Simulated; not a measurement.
# AuNi2S2, r2SCAN +U: a self-consistent calculation at fixed positions

Program: an electronic-structure code (development build), plane waves with its own PAW datasets. The cell is a known structure type with other elements put in, then strained and with its atoms displaced. It was generated, and needn't be a real material.

## Input

Lengths are in Å, energies in eV and positions fractional. Keys for the starting density, mixing and convergence are left out.

```yaml
crystal:
  lattice:
    - [-0.003289, 3.548157, -0.008033]
    - [3.492035, -0.003289, 0.064981]
    - [1.629287, 1.786661, -6.228542]
  atoms:
    - { symbol: Au, position: [0.988882, 0.998488, 0.99221] }
    - { symbol: Ni, position: [0.683669, 0.182425, 0.529566], spin: 2.0 }
    - { symbol: Ni, position: [0.21907, 0.809387, 0.496238], spin: -2.0 }
    - { symbol: S, position: [0.397988, 0.408387, 0.295905] }
    - { symbol: S, position: [0.620522, 0.688624, 0.712071] }
kpoints:
  mp_grid: { grid: [5, 5, 3], shift: [0.0, 0.0, 0.5] }
magnetization:
  spin_polarized: true
scf:
  occupations: { method: fermi_dirac, width: 0.0105 }
hamiltonian:
  pseudopotentials: { kind: paw }
  xc: r2scan
  hubbard:
    projectors: all-electron-ortho-atomic
    sites: [{ species: Ni, l: d, u_eff: 4.22 }]
basis:
  ecutwfc: 500
```

## Result

- Free energy: -26660.2532 eV per cell, -5332.0506 eV per atom (its zero depends on the PAW datasets)
- Energy extrapolated to zero smearing: -26660.2527 eV per cell
- Valence electrons: 67
- k-points at the start of the run: 38
- Spin: collinear
- Total spin moment of the cell: about -1.1 μB

Electrons near each atom are the smooth valence density's integral over a sphere (radii in Å: Au 1.40, Ni 1.38, S 1.32). The spheres may overlap, only waves up to 11 Å⁻¹ are summed, and the values aren't ionic charges. The spin moments are the program's own, from other spheres that don't overlap.

| Atom | Electrons | Spin moment, μB |
|---|---|---|
| Au 1 | 17.59 | -0.01 |
| Ni 2 | 18.86 | -0.09 |
| Ni 3 | 18.41 | -0.88 |
| S 4 | 5.62 | -0.03 |
| S 5 | 5.99 | -0.03 |

Long-wave Fourier components of the smooth valence density, as its integral over the cell times exp(-iG·r), in electrons:

| h k l | d, Å | Re | Im |
|---|---|---|---|
| 0 0 1 | 6.254 | -18.9 | 3.56 |
| 1 0 1 | 3.417 | 10.5 | 1.73 |
| 1 0 0 | 3.409 | 5.06 | 0.28 |
| 0 1 0 | 3.394 | 20.4 | 1.53 |
| 0 1 1 | 3.330 | 1.11 | 2.41 |
| 0 0 2 | 3.127 | 34.2 | -2.97 |
| 0 1 -1 | 2.726 | 1.94 | -2.80 |
| 1 0 2 | 2.708 | 17.2 | 1.78 |
| 1 0 -1 | 2.696 | 19.3 | 2.15 |
| 0 1 2 | 2.629 | 18.6 | -0.85 |
| 1 -1 0 | 2.490 | -9.73 | -5.06 |
| 1 1 1 | 2.486 | -9.13 | -5.71 |
| 1 -1 1 | 2.337 | 29.2 | 4.91 |
| 1 1 0 | 2.329 | 28.3 | 7.57 |

This state isn't known to be the ground state.
